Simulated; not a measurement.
# B12O2, a composed functional: a self-consistent calculation at fixed positions

Program: an electronic-structure code (development build), plane waves with its own PAW datasets. The cell is disordered. It was generated, and needn't be a real material.

## Input

Lengths are in Å, energies in eV and positions fractional. Keys for the starting density, mixing and convergence are left out.

```yaml
crystal:
  lattice:
    - [4.552953, -0.630077, 0.648304]
    - [-0.903812, 5.098645, -0.232742]
    - [0.986509, -0.636012, 5.319575]
  atoms:
    - { symbol: B, position: [0.246394, 0.416311, 0.059578] }
    - { symbol: B, position: [0.472406, 0.520621, 0.6802] }
    - { symbol: B, position: [0.940809, 0.586706, 0.94931] }
    - { symbol: B, position: [0.153126, 0.754438, 0.303271] }
    - { symbol: B, position: [0.986393, 0.081034, 0.364073] }
    - { symbol: B, position: [0.079629, 0.005258, 0.960093] }
    - { symbol: O, position: [0.709026, 0.562956, 0.315735] }
    - { symbol: O, position: [0.412309, 0.862102, 0.958824] }
    - { symbol: B, position: [0.575107, 0.212808, 0.813342] }
    - { symbol: B, position: [0.059176, 0.250895, 0.721665] }
    - { symbol: B, position: [0.905392, 0.44627, 0.522654] }
    - { symbol: B, position: [0.632903, 0.860414, 0.202127] }
    - { symbol: B, position: [0.814886, 0.862428, 0.694604] }
    - { symbol: B, position: [0.373667, 0.859, 0.603186] }
kpoints:
  mp_grid: { grid: [4, 4, 4], shift: [0.5, 0.5, 0.0] }
magnetization:
  spin_polarized: false
scf:
  occupations: { method: fermi_dirac }
  lower_state_search: "off"
hamiltonian:
  pseudopotentials: { kind: paw }
  xc: { exchange: { pbe: 0.76, b88: 0.24 }, correlation: pbe }
basis:
  ecutwfc: 420
```

## Result

- Free energy: -2984.0882 eV per cell, -213.1492 eV per atom (its zero depends on the PAW datasets)
- Energy extrapolated to zero smearing: -2984.0217 eV per cell
- Valence electrons: 48
- k-points at the start of the run: 32
- Spin: not polarised

Electrons near each atom are the smooth valence density's integral over a sphere (radii in Å: B 1.15, O 0.95). The spheres may overlap, only waves up to 11 Å⁻¹ are summed, and the values aren't ionic charges.

| Atom | Electrons |
|---|---|
| B 1 | 2.59 |
| B 2 | 2.77 |
| B 3 | 2.50 |
| B 4 | 2.76 |
| B 5 | 2.68 |
| B 6 | 2.82 |
| O 7 | 5.57 |
| O 8 | 5.63 |
| B 9 | 2.64 |
| B 10 | 2.84 |
| B 11 | 2.69 |
| B 12 | 2.58 |
| B 13 | 2.67 |
| B 14 | 2.57 |

Long-wave Fourier components of the smooth valence density, as its integral over the cell times exp(-iG·r), in electrons:

| h k l | d, Å | Re | Im |
|---|---|---|---|
| 0 0 1 | 5.118 | 2.46 | 0.94 |
| 0 1 0 | 4.903 | -0.67 | 7.26 |
| 1 0 0 | 4.222 | -1.14 | 1.38 |
| 1 0 1 | 3.851 | 0.55 | -6.95 |
| 1 -1 0 | 3.731 | -0.52 | -0.25 |
| 0 1 -1 | 3.727 | 0.68 | -1.74 |
| 1 -1 1 | 3.643 | -6.20 | -1.06 |
| 0 1 1 | 3.379 | 7.24 | 5.03 |
| 1 0 -1 | 2.873 | -6.09 | -3.54 |
| 1 1 0 | 2.845 | -0.95 | -8.42 |
| 1 1 1 | 2.647 | -3.81 | 0.29 |
| 1 -1 -1 | 2.629 | -0.77 | 4.09 |
| 0 0 2 | 2.559 | -0.43 | 4.01 |
| 1 0 2 | 2.539 | -2.15 | -5.17 |

This state isn't known to be the ground state.
